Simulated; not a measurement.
# Si2P2AsICa2, r2SCAN: a self-consistent calculation at fixed positions

Program: an electronic-structure code (development build), plane waves with its own PAW datasets. The cell is a stack of two films. It was generated, and needn't be a real material.

## Input

Lengths are in Å, energies in eV and positions fractional. Keys for the starting density, mixing and convergence are left out.

```yaml
crystal:
  lattice:
    - [4.129505, 0.050303, -0.177571]
    - [2.021187, -3.447825, -0.093237]
    - [-0.630187, 0.018241, 14.581877]
  atoms:
    - { symbol: Si, position: [0.736008, 0.218701, 0.071063] }
    - { symbol: Si, position: [0.060753, 0.558246, 0.251691] }
    - { symbol: P, position: [0.040837, 0.552638, 0.111968] }
    - { symbol: P, position: [0.40319, 0.876774, 0.291903] }
    - { symbol: As, position: [0.622131, 0.024492, 0.772412] }
    - { symbol: I, position: [0.305209, 0.697983, 0.479987] }
    - { symbol: Ca, position: [0.297411, 0.703351, 0.887911] }
    - { symbol: Ca, position: [0.979262, 0.365874, 0.655646] }
kpoints:
  mp_grid: { grid: [5, 5, 2], shift: [0.5, 0.0, 0.0] }
magnetization:
  spin_polarized: false
scf:
  occupations: { method: fermi_dirac, width: 0.014 }
  lower_state_search: "off"
hamiltonian:
  pseudopotentials: { kind: paw }
  xc: r2scan
basis:
  ecutwfc: 500
```

## Result

- Free energy: -18835.1610 eV per cell, -2354.3951 eV per atom (its zero depends on the PAW datasets)
- Energy extrapolated to zero smearing: -18835.1581 eV per cell
- Valence electrons: 70
- k-points at the start of the run: 26
- Spin: not polarised

Electrons near each atom are the smooth valence density's integral over a sphere (radii in Å: Si 1.40, P 1.39, As 1.40, I 1.40, Ca 1.40). The spheres may overlap, only waves up to 11 Å⁻¹ are summed, and the values aren't ionic charges.

| Atom | Electrons |
|---|---|
| Si 1 | 3.25 |
| Si 2 | 3.57 |
| P 3 | 4.87 |
| P 4 | 4.43 |
| As 5 | 14.21 |
| I 6 | 15.09 |
| Ca 7 | 8.42 |
| Ca 8 | 8.41 |

Long-wave Fourier components of the smooth valence density, as its integral over the cell times exp(-iG·r), in electrons:

| h k l | d, Å | Re | Im |
|---|---|---|---|
| 0 0 1 | 14.541 | -6.68 | 13.7 |
| 0 0 2 | 7.271 | -4.52 | 3.83 |
| 0 0 3 | 4.847 | -13.4 | -9.39 |
| 0 0 4 | 3.635 | 9.51 | 1.67 |
| 1 0 0 | 3.581 | -6.09 | -9.24 |
| 1 0 -1 | 3.537 | 7.40 | 12.6 |
| 1 1 0 | 3.503 | 5.43 | 3.93 |
| 0 1 0 | 3.472 | -0.18 | 11.7 |
| 1 1 -1 | 3.466 | -0.70 | 11.1 |
| 1 0 1 | 3.420 | -7.40 | 3.55 |
| 0 1 -1 | 3.380 | -0.65 | -12.5 |
| 0 1 1 | 3.374 | 9.04 | 2.81 |
| 1 1 1 | 3.349 | -10.0 | 1.34 |
| 1 0 -2 | 3.309 | -6.10 | -2.75 |

This state isn't known to be the ground state.
